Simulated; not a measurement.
# GePt3, a composed functional: a self-consistent calculation at fixed positions

Program: an electronic-structure code (development build), plane waves with its own PAW datasets. The cell is a crystal's, with a point defect. It was generated, and needn't be a real material.

## Input

Lengths are in Å, energies in eV and positions fractional. Keys for the starting density, mixing and convergence are left out.

```yaml
crystal:
  lattice:
    - [3.945425, -0.026407, -0.015175]
    - [-0.026407, 3.990252, 0.005617]
    - [-0.015175, 0.005617, 4.019769]
  atoms:
    - { symbol: Ge, position: [0.030532, 0.998893, 0.007625] }
    - { symbol: Pt, position: [0.04008, 0.494008, 0.488648] }
    - { symbol: Pt, position: [0.511812, 0.023081, 0.493288] }
    - { symbol: Pt, position: [0.530936, 0.499335, 0.040809] }
kpoints:
  mp_grid: { grid: [5, 5, 5], shift: [0.0, 0.0, 0.0] }
magnetization:
  spin_polarized: false
scf:
  occupations: { method: tetrahedron }
  lower_state_search: "off"
hamiltonian:
  pseudopotentials: { kind: paw }
  xc: { exchange: { rpbe: 0.71, b88: 0.29 }, correlation: vwn5 }
basis:
  ecutwfc: 420
```

## Result

- Free energy: -42247.8936 eV per cell, -10561.9734 eV per atom (its zero depends on the PAW datasets)
- Valence electrons: 68
- k-points at the start of the run: 63
- Spin: not polarised

Electrons near each atom are the smooth valence density's integral over a sphere (radii in Å: Ge 1.40, Pt 1.40). The spheres may overlap, only waves up to 11 Å⁻¹ are summed, and the values aren't ionic charges.

| Atom | Electrons |
|---|---|
| Ge 1 | 12.82 |
| Pt 2 | 17.11 |
| Pt 3 | 17.10 |
| Pt 4 | 17.09 |

Long-wave Fourier components of the smooth valence density, as its integral over the cell times exp(-iG·r), in electrons:

| h k l | d, Å | Re | Im |
|---|---|---|---|
| 0 0 1 | 4.020 | -2.83 | -5.48 |
| 0 1 0 | 3.990 | -2.53 | -2.42 |
| 1 0 0 | 3.945 | -2.69 | -1.85 |
| 0 1 1 | 2.836 | -0.72 | 4.39 |
| 0 1 -1 | 2.828 | -0.51 | -0.57 |
| 1 0 -1 | 2.826 | -0.63 | 0.11 |
| 1 -1 0 | 2.824 | -0.94 | -1.66 |
| 1 0 1 | 2.805 | -0.06 | 3.77 |
| 1 1 0 | 2.787 | -0.81 | 0.75 |
| 1 -1 -1 | 2.319 | 31.8 | -3.39 |
| 1 -1 1 | 2.303 | 30.8 | -6.32 |
| 1 1 -1 | 2.294 | 31.3 | -4.88 |
| 1 1 1 | 2.287 | 30.7 | -7.80 |
| 0 0 2 | 2.010 | 25.7 | -2.41 |

This state isn't known to be the ground state.
